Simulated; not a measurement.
# N, a composed functional: a self-consistent calculation at fixed positions

Program: an electronic-structure code (development build), plane waves with its own PAW datasets. The system is an isolated atom, molecule or cluster in a periodic box.

## Input

Lengths are in Å, energies in eV and positions fractional. Keys for the starting density, mixing and convergence are left out.

```yaml
crystal:
  lattice:
    - [8.722775, 0.0, 0.0]
    - [0.0, 9.391411, 0.0]
    - [0.0, 0.0, 8.683722]
  atoms:
    - { symbol: "N", position: [0.5, 0.5, 0.5], spin: 3.0 }
kpoints:
  mp_grid: { grid: [1, 1, 1], shift: [0, 0, 0] }
magnetization:
  spin_polarized: true
scf:
  occupations: { method: cold, width: 0.0255 }
hamiltonian:
  pseudopotentials: { kind: paw }
  xc:
    exchange: pbe
    correlation: pbe
    exx: { coeff: 0.271, omega: 0.211 }
basis:
  ecutwfc: 420
```

## Result

- Free energy: -378.9554 eV per cell, -378.9554 eV per atom (its zero depends on the PAW datasets)
- Valence electrons: 5
- k-points at the start of the run: 1
- Spin: collinear
- Total spin moment of the cell: about 3.0 μB

Electrons near each atom are the smooth valence density's integral over a sphere (radii in Å: N 1.02). The spheres may overlap, only waves up to 11 Å⁻¹ are summed, and the values aren't ionic charges. The spin moments are the program's own, from other spheres that don't overlap.

| Atom | Electrons | Spin moment, μB |
|---|---|---|
| N 1 | 4.05 | 3.00 |

Long-wave Fourier components of the smooth valence density, as its integral over the cell times exp(-iG·r), in electrons:

| h k l | d, Å | Re | Im |
|---|---|---|---|
| 0 1 0 | 9.391 | -4.75 | 0.00 |
| 1 0 0 | 8.723 | -4.72 | 0.00 |
| 0 0 1 | 8.684 | -4.72 | 0.00 |
| 1 1 0 | 6.391 | 4.49 | 0.00 |
| 1 -1 0 | 6.391 | 4.49 | 0.00 |
| 0 1 1 | 6.376 | 4.49 | 0.00 |
| 0 1 -1 | 6.376 | 4.49 | 0.00 |
| 1 0 1 | 6.154 | 4.45 | 0.00 |
| 1 0 -1 | 6.154 | 4.45 | 0.00 |
| 1 1 1 | 5.147 | -4.24 | 0.00 |
| 1 1 -1 | 5.147 | -4.24 | 0.00 |
| 1 -1 1 | 5.147 | -4.24 | 0.00 |
| 1 -1 -1 | 5.147 | -4.24 | 0.00 |
| 0 2 0 | 4.696 | 4.11 | 0.00 |

This state isn't known to be the ground state.
